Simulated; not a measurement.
# Si2Ni2Ce, a composed functional: a self-consistent calculation at fixed positions

Program: an electronic-structure code (development build), plane waves with its own PAW datasets. The cell matches entry 1540265 of the Crystallography Open Database, at 0.975 times its volume per atom.

## Input

Lengths are in Å, energies in eV and positions fractional. Keys for the starting density, mixing and convergence are left out.

```yaml
crystal:
  lattice:
    - [0.0, 4.000994, 0.0]
    - [4.000994, 0.0, 0.0]
    - [2.000497, 2.000497, -4.749631]
  atoms:
    - { symbol: Si, position: [0.371, 0.371, 0.258] }
    - { symbol: Si, position: [0.629, 0.629, 0.742] }
    - { symbol: Ni, position: [0.75, 0.25, 0.5] }
    - { symbol: Ni, position: [0.25, 0.75, 0.5] }
    - { symbol: Ce, position: [0.0, 0.0, 0.0] }
kpoints:
  mp_grid: { grid: [5, 5, 4], shift: [0.0, 0.0, 0.5] }
magnetization:
  spin_polarized: false
scf:
  occupations: { method: fermi_dirac }
  lower_state_search: standard
hamiltonian:
  pseudopotentials: { kind: paw }
  xc: { exchange: r2scan, correlation: pbe }
basis:
  ecutwfc: 500
```

## Result

- Free energy: -19560.4531 eV per cell, -3912.0906 eV per atom (its zero depends on the PAW datasets)
- Energy extrapolated to zero smearing: -19560.3671 eV per cell
- Valence electrons: 56
- k-points at the start of the run: 30
- Spin: not polarised

Electrons near each atom are the smooth valence density's integral over a sphere (radii in Å: Si 1.40, Ni 1.38, Ce 1.40). The spheres may overlap, only waves up to 11 Å⁻¹ are summed, and the values aren't ionic charges.

| Atom | Electrons |
|---|---|
| Si 1 | 3.78 |
| Si 2 | 3.78 |
| Ni 3 | 18.02 |
| Ni 4 | 18.02 |
| Ce 5 | 9.35 |

Long-wave Fourier components of the smooth valence density, as its integral over the cell times exp(-iG·r), in electrons:

| h k l | d, Å | Re | Im |
|---|---|---|---|
| 0 0 1 | 4.750 | -24.3 | 0.00 |
| 0 1 0 | 3.687 | 3.69 | 0.00 |
| 0 1 1 | 3.687 | 3.69 | 0.00 |
| 1 0 0 | 3.687 | 3.69 | 0.00 |
| 1 0 1 | 3.687 | 3.69 | 0.00 |
| 1 1 1 | 2.829 | -20.8 | 0.00 |
| 1 -1 0 | 2.829 | -20.8 | 0.00 |
| 0 1 2 | 2.483 | 3.79 | 0.00 |
| 0 1 -1 | 2.483 | 3.80 | 0.00 |
| 1 0 2 | 2.483 | 3.79 | 0.00 |
| 1 0 -1 | 2.483 | 3.80 | 0.00 |
| 1 1 0 | 2.431 | 27.0 | 0.00 |
| 1 1 2 | 2.431 | 27.0 | 0.00 |
| 1 -1 1 | 2.431 | 27.0 | 0.00 |

This state isn't known to be the ground state.
